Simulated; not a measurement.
# Sn5Pd6As3, r2SCAN: a self-consistent calculation at fixed positions

Program: an electronic-structure code (development build), plane waves with its own PAW datasets. The cell is a known structure type with other elements put in, at an estimated volume. It was generated, and needn't be a real material.

## Input

Lengths are in Å, energies in eV and positions fractional. Keys for the starting density, mixing and convergence are left out.

```yaml
crystal:
  lattice:
    - [-2.205625, 4.969099, 6.481455]
    - [4.41125, 0.0, 0.0]
    - [2.205625, 4.969099, -6.481455]
  atoms:
    - { symbol: Sn, position: [0.67812, 0.33069, 0.01674] }
    - { symbol: Sn, position: [0.98326, 0.33069, 0.32188] }
    - { symbol: Sn, position: [0.32188, 0.66931, 0.98326] }
    - { symbol: Sn, position: [0.01674, 0.66931, 0.67812] }
    - { symbol: Pd, position: [0.69303, 0.5, 0.69303] }
    - { symbol: Pd, position: [0.30697, 0.5, 0.30697] }
    - { symbol: As, position: [0.30821, 0.30821, 0.69179] }
    - { symbol: As, position: [0.69179, 0.69179, 0.30821] }
    - { symbol: Sn, position: [0.5, 0.0, 0.5] }
    - { symbol: Pd, position: [0.40492, 0.1217, 0.16152] }
    - { symbol: Pd, position: [0.83848, 0.1217, 0.59508] }
    - { symbol: Pd, position: [0.59508, 0.8783, 0.83848] }
    - { symbol: Pd, position: [0.16152, 0.8783, 0.40492] }
    - { symbol: As, position: [0.0, 0.0, 0.0] }
kpoints:
  mp_grid: { grid: [3, 4, 3], shift: [0.0, 0.5, 0.0] }
magnetization:
  spin_polarized: false
scf:
  occupations: { method: fermi_dirac }
  lower_state_search: "off"
hamiltonian:
  pseudopotentials: { kind: paw }
  xc: r2scan
basis:
  ecutwfc: 500
```

## Result

- Free energy: -86701.3095 eV per cell, -6192.9507 eV per atom (its zero depends on the PAW datasets)
- Energy extrapolated to zero smearing: -86701.1547 eV per cell
- Valence electrons: 223
- k-points at the start of the run: 12
- Spin: not polarised

Electrons near each atom are the smooth valence density's integral over a sphere (radii in Å: Sn 1.40, Pd 1.40, As 1.40). The spheres may overlap, only waves up to 11 Å⁻¹ are summed, and the values aren't ionic charges.

| Atom | Electrons |
|---|---|
| Sn 1 | 12.27 |
| Sn 2 | 12.27 |
| Sn 3 | 12.27 |
| Sn 4 | 12.27 |
| Pd 5 | 17.42 |
| Pd 6 | 17.42 |
| As 7 | 13.68 |
| As 8 | 13.68 |
| Sn 9 | 12.31 |
| Pd 10 | 17.43 |
| Pd 11 | 17.43 |
| Pd 12 | 17.43 |
| Pd 13 | 17.43 |
| As 14 | 13.59 |

Long-wave Fourier components of the smooth valence density, as its integral over the cell times exp(-iG·r), in electrons:

| h k l | d, Å | Re | Im |
|---|---|---|---|
| 0 0 1 | 7.887 | -16.3 | 0.00 |
| 1 0 0 | 7.887 | -16.3 | 0.00 |
| 1 0 -1 | 6.481 | 15.2 | 0.00 |
| 1 0 1 | 4.969 | -44.6 | 0.00 |
| 0 1 0 | 4.176 | 6.37 | 0.00 |
| 1 -1 -1 | 4.176 | 6.37 | 0.00 |
| 0 1 1 | 4.032 | 0.34 | 0.00 |
| 1 -1 0 | 4.032 | 0.34 | 0.00 |
| 1 0 -2 | 3.963 | -2.42 | 0.00 |
| 2 0 -1 | 3.963 | -2.42 | 0.00 |
| 0 0 2 | 3.943 | -11.8 | 0.00 |
| 2 0 0 | 3.943 | -11.8 | 0.00 |
| 0 1 -1 | 3.424 | 5.19 | 0.00 |
| 1 1 0 | 3.424 | 5.19 | 0.00 |

This state isn't known to be the ground state.
